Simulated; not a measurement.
# F, PBE: a self-consistent calculation at fixed positions

Program: an electronic-structure code (development build), plane waves with its own PAW datasets. The cell is a known structure type with other elements put in, then strained and with its atoms displaced. It was generated, and needn't be a real material.

## Input

Lengths are in Å, energies in eV and positions fractional. Keys for the starting density, mixing and convergence are left out.

```yaml
crystal:
  lattice:
    - [-1.393876, 1.365301, 1.396094]
    - [1.362383, -1.373703, 1.373003]
    - [1.41212, 1.391947, -1.404496]
  atoms:
    - { symbol: F, position: [0.995913, 0.996732, 0.021271] }
kpoints:
  mp_grid: { grid: [9, 9, 9], shift: [0.0, 0.5, 0.5] }
magnetization:
  spin_polarized: false
scf:
  occupations: { method: fermi_dirac }
  lower_state_search: "off"
hamiltonian:
  pseudopotentials: { kind: paw }
  xc: pbe
basis:
  ecutwfc: 420
```

## Result

- Free energy: -804.6030 eV per cell, -804.6030 eV per atom (its zero depends on the PAW datasets)
- Energy extrapolated to zero smearing: -804.5589 eV per cell
- Valence electrons: 7
- k-points at the start of the run: 365
- Spin: not polarised

Electrons near each atom are the smooth valence density's integral over a sphere (radii in Å: F 0.96). The spheres may overlap, only waves up to 11 Å⁻¹ are summed, and the values aren't ionic charges.

| Atom | Electrons |
|---|---|
| F 1 | 6.27 |

Long-wave Fourier components of the smooth valence density, as its integral over the cell times exp(-iG·r), in electrons:

| h k l | d, Å | Re | Im |
|---|---|---|---|
| 1 0 -1 | 1.982 | 3.74 | 0.60 |
| 0 0 1 | 1.968 | 3.73 | -0.50 |
| 0 1 -1 | 1.959 | 3.70 | 0.57 |
| 1 0 0 | 1.948 | 3.72 | 0.10 |
| 1 -1 0 | 1.943 | 3.72 | 0.02 |
| 0 1 0 | 1.938 | 3.71 | 0.08 |
| 1 -1 -1 | 1.387 | 2.23 | 0.31 |
| 1 1 -1 | 1.384 | 2.21 | 0.40 |
| 1 -1 1 | 1.379 | 2.21 | -0.28 |
| 1 0 -2 | 1.146 | 1.40 | 0.42 |
| 1 1 -2 | 1.143 | 1.39 | 0.45 |
| 0 1 -2 | 1.139 | 1.39 | 0.41 |
| 2 0 -1 | 1.134 | 1.41 | 0.26 |
| 2 -1 -1 | 1.133 | 1.42 | 0.23 |

This state isn't known to be the ground state.
